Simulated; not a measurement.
# Rb2Na2S2, Hartree-Fock: a self-consistent calculation at fixed positions

Program: an electronic-structure code (development build), plane waves with its own PAW datasets. The cell is strained, with displaced atoms. It was generated, and needn't be a real material.

## Input

Lengths are in Å, energies in eV and positions fractional. Keys for the starting density, mixing and convergence are left out.

```yaml
crystal:
  lattice:
    - [4.900778, 0.006042, -0.018034]
    - [0.006042, 4.735601, 0.0218]
    - [-0.029028, 0.035091, 7.673561]
  atoms:
    - { symbol: Rb, position: [0.998276, 0.518205, 0.676136] }
    - { symbol: Rb, position: [0.509665, 0.05255, 0.33452] }
    - { symbol: Na, position: [0.907565, 0.960764, 0.989573] }
    - { symbol: Na, position: [0.477241, 0.513752, 0.024927] }
    - { symbol: S, position: [0.964306, 0.488123, 0.159261] }
    - { symbol: S, position: [0.471124, 0.039962, 0.768407] }
kpoints:
  mp_grid: { grid: [2, 2, 2], shift: [0, 0, 0] }
magnetization:
  spin_polarized: false
scf:
  occupations: { method: fermi_dirac }
hamiltonian:
  pseudopotentials: { kind: paw }
  xc: hf
basis:
  ecutwfc: 420
```

## Result

The hybrid ran on the mesh above. Its free energy and density were then corrected to a 4×4×3 mesh, by adding the change that a PBE run showed between the two meshes.

- Free energy: -11191.7005 eV per cell, -1865.2834 eV per atom (its zero depends on the PAW datasets)
- Valence electrons: 48
- k-points at the start of the run: 8
- Spin: not polarised

Electrons near each atom are the smooth valence density's integral over a sphere (radii in Å: Rb 1.40, Na 1.40, S 1.32). The spheres may overlap, only waves up to 11 Å⁻¹ are summed, and the values aren't ionic charges.

| Atom | Electrons |
|---|---|
| Rb 1 | 7.46 |
| Rb 2 | 7.45 |
| Na 3 | 8.35 |
| Na 4 | 8.33 |
| S 5 | 5.37 |
| S 6 | 5.30 |

Long-wave Fourier components of the smooth valence density, as the integral over the cell of the density times exp(-iG·r), in electrons:

| h k l | d, Å | Re | Im |
|---|---|---|---|
| 0 0 1 | 7.673 | 13.0 | 0.45 |
| 1 0 0 | 4.901 | -1.19 | 3.81 |
| 0 1 0 | 4.735 | -0.65 | -0.31 |
| 1 0 -1 | 4.144 | -0.35 | -0.68 |
| 1 0 1 | 4.116 | 2.36 | 7.14 |
| 0 1 1 | 4.046 | -3.48 | 2.26 |
| 0 1 -1 | 4.013 | -0.67 | 3.24 |
| 0 0 2 | 3.837 | 2.74 | -3.60 |
| 1 1 0 | 3.410 | -4.12 | 7.12 |
| 1 -1 0 | 3.401 | -2.37 | 0.07 |
| 1 -1 -1 | 3.123 | 14.8 | 5.24 |
| 1 1 1 | 3.118 | 13.3 | 2.21 |
| 1 1 -1 | 3.114 | 13.6 | 5.53 |
| 1 -1 1 | 3.096 | 15.5 | 3.16 |

This state isn't known to be the ground state.
